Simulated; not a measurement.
# Ti2O2Br2NiLi2Cl2, PBE: a self-consistent calculation at fixed positions

Program: an electronic-structure code (development build), plane waves with its own PAW datasets. The cell is a stack of two films. It was generated, and needn't be a real material.

## Input

Lengths are in Å, energies in eV and positions fractional. Keys for the starting density, mixing and convergence are left out.

```yaml
crystal:
  lattice:
    - [3.977578, 0.000242, -1.0e-05]
    - [-0.000216, -3.549337, -0.0002]
    - [-3.7e-05, 0.000805, 14.263857]
  atoms:
    - { symbol: Ti, position: [0.878537, 0.866934, 0.183843] }
    - { symbol: Ti, position: [0.378918, 0.381328, 0.060219] }
    - { symbol: O, position: [0.377169, 0.865992, 0.091778] }
    - { symbol: O, position: [0.884669, 0.365691, 0.150064] }
    - { symbol: Br, position: [0.376557, 0.867883, 0.301902] }
    - { symbol: Br, position: [0.878687, 0.360666, 0.490123] }
    - { symbol: Ni, position: [0.348246, 0.494883, 0.638798] }
    - { symbol: Li, position: [0.839165, 0.991376, 0.805524] }
    - { symbol: Li, position: [0.345937, 0.486312, 0.876028] }
    - { symbol: Cl, position: [0.355267, 0.988282, 0.753169] }
    - { symbol: Cl, position: [0.847215, 0.498694, 0.922039] }
kpoints:
  mp_grid: { grid: [5, 5, 2], shift: [0.5, 0.0, 0.5] }
magnetization:
  spin_polarized: false
scf:
  occupations: { method: fermi_dirac }
  lower_state_search: "off"
hamiltonian:
  pseudopotentials: { kind: paw }
  xc: pbe
basis:
  ecutwfc: 420
```

## Result

- Free energy: -20115.8399 eV per cell, -1828.7127 eV per atom (its zero depends on the PAW datasets)
- Energy extrapolated to zero smearing: -20115.6302 eV per cell
- Valence electrons: 88
- k-points at the start of the run: 25
- Spin: not polarised

Electrons near each atom are the smooth valence density's integral over a sphere (radii in Å: Ti 1.40, O 0.95, Br 1.40, Ni 1.38, Li 1.40, Cl 1.28). The spheres may overlap, only waves up to 11 Å⁻¹ are summed, and the values aren't ionic charges.

| Atom | Electrons |
|---|---|
| Ti 1 | 11.56 |
| Ti 2 | 11.62 |
| O 3 | 5.82 |
| O 4 | 5.81 |
| Br 5 | 6.07 |
| Br 6 | 5.91 |
| Ni 7 | 17.07 |
| Li 8 | 3.37 |
| Li 9 | 3.51 |
| Cl 10 | 6.38 |
| Cl 11 | 6.35 |

Long-wave Fourier components of the smooth valence density, as its integral over the cell times exp(-iG·r), in electrons:

| h k l | d, Å | Re | Im |
|---|---|---|---|
| 0 0 1 | 14.264 | 12.7 | -1.52 |
| 0 0 2 | 7.132 | -5.14 | -28.6 |
| 0 0 3 | 4.755 | -1.45 | -2.16 |
| 1 0 0 | 3.978 | -8.97 | -12.5 |
| 1 0 -1 | 3.831 | -11.0 | 14.1 |
| 1 0 1 | 3.831 | 13.3 | -5.45 |
| 0 0 4 | 3.566 | -15.7 | 3.27 |
| 0 1 0 | 3.549 | -15.1 | 0.11 |
| 1 0 -2 | 3.474 | 10.7 | -7.59 |
| 1 0 2 | 3.474 | -13.8 | 8.11 |
| 0 1 -1 | 3.444 | -0.90 | 12.8 |
| 0 1 1 | 3.444 | 8.85 | -12.1 |
| 0 1 -2 | 3.178 | -12.9 | -20.9 |
| 0 1 2 | 3.177 | -14.8 | 1.74 |

This state isn't known to be the ground state.
